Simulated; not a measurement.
# Pd5Yb2B2, PBE: a self-consistent calculation at fixed positions

Program: an electronic-structure code (development build), plane waves with its own PAW datasets. The cell is a crystal's, with a point defect. It was generated, and needn't be a real material.

## Input

Lengths are in Å, energies in eV and positions fractional. Keys for the starting density, mixing and convergence are left out.

```yaml
crystal:
  lattice:
    - [4.056088, 0.188069, -4.1088]
    - [0.170443, 4.094358, -0.017626]
    - [4.044236, 0.152817, 4.096948]
  atoms:
    - { symbol: Pd, position: [0.228465, 0.52741, 0.739515] }
    - { symbol: Pd, position: [0.768026, 0.522002, 0.257387] }
    - { symbol: Pd, position: [0.055425, 0.031161, 0.520402] }
    - { symbol: Pd, position: [0.529441, 0.999485, 0.027613] }
    - { symbol: Pd, position: [0.190249, 0.500677, 0.245426] }
    - { symbol: Yb, position: [0.001797, 0.004395, 0.995548] }
    - { symbol: Yb, position: [0.491384, 0.976923, 0.499394] }
    - { symbol: B, position: [0.006768, 0.4973, 0.48919] }
    - { symbol: B, position: [0.524489, 0.517764, 0.979308] }
kpoints:
  mp_grid: { grid: [3, 5, 3], shift: [0.0, 0.5, 0.0] }
magnetization:
  spin_polarized: false
scf:
  occupations: { method: fermi_dirac, width: 0.0203 }
  lower_state_search: "off"
hamiltonian:
  pseudopotentials: { kind: paw }
  xc: pbe
basis:
  ecutwfc: 420
```

## Result

- Free energy: -62766.1482 eV per cell, -6974.0165 eV per atom (its zero depends on the PAW datasets)
- Energy extrapolated to zero smearing: -62766.1442 eV per cell
- Valence electrons: 144
- k-points at the start of the run: 23
- Spin: not polarised

Electrons near each atom are the smooth valence density's integral over a sphere (radii in Å: Pd 1.40, Yb 1.40, B 1.15). The spheres may overlap, only waves up to 11 Å⁻¹ are summed, and the values aren't ionic charges.

| Atom | Electrons |
|---|---|
| Pd 1 | 17.82 |
| Pd 2 | 17.89 |
| Pd 3 | 17.93 |
| Pd 4 | 17.70 |
| Pd 5 | 17.99 |
| Yb 6 | 22.32 |
| Yb 7 | 22.26 |
| B 8 | 4.21 |
| B 9 | 2.97 |

Long-wave Fourier components of the smooth valence density, as its integral over the cell times exp(-iG·r), in electrons:

| h k l | d, Å | Re | Im |
|---|---|---|---|
| 1 0 0 | 5.764 | 9.15 | -18.3 |
| 0 0 1 | 5.750 | -1.43 | -15.9 |
| 1 0 -1 | 4.103 | -8.40 | 9.05 |
| 0 1 0 | 4.083 | 20.2 | 4.15 |
| 1 0 1 | 4.040 | 23.3 | 7.86 |
| 1 1 0 | 3.440 | -8.81 | 3.36 |
| 0 1 1 | 3.417 | 1.41 | 12.0 |
| 0 1 -1 | 3.248 | 1.47 | -12.6 |
| 1 -1 0 | 3.234 | -7.93 | 13.1 |
| 1 1 1 | 3.000 | 3.30 | 22.0 |
| 1 1 -1 | 2.906 | 24.3 | -1.18 |
| 1 -1 -1 | 2.882 | 23.5 | -2.06 |
| 2 0 0 | 2.882 | 23.5 | -18.6 |
| 0 0 2 | 2.875 | 22.3 | -6.19 |

This state isn't known to be the ground state.
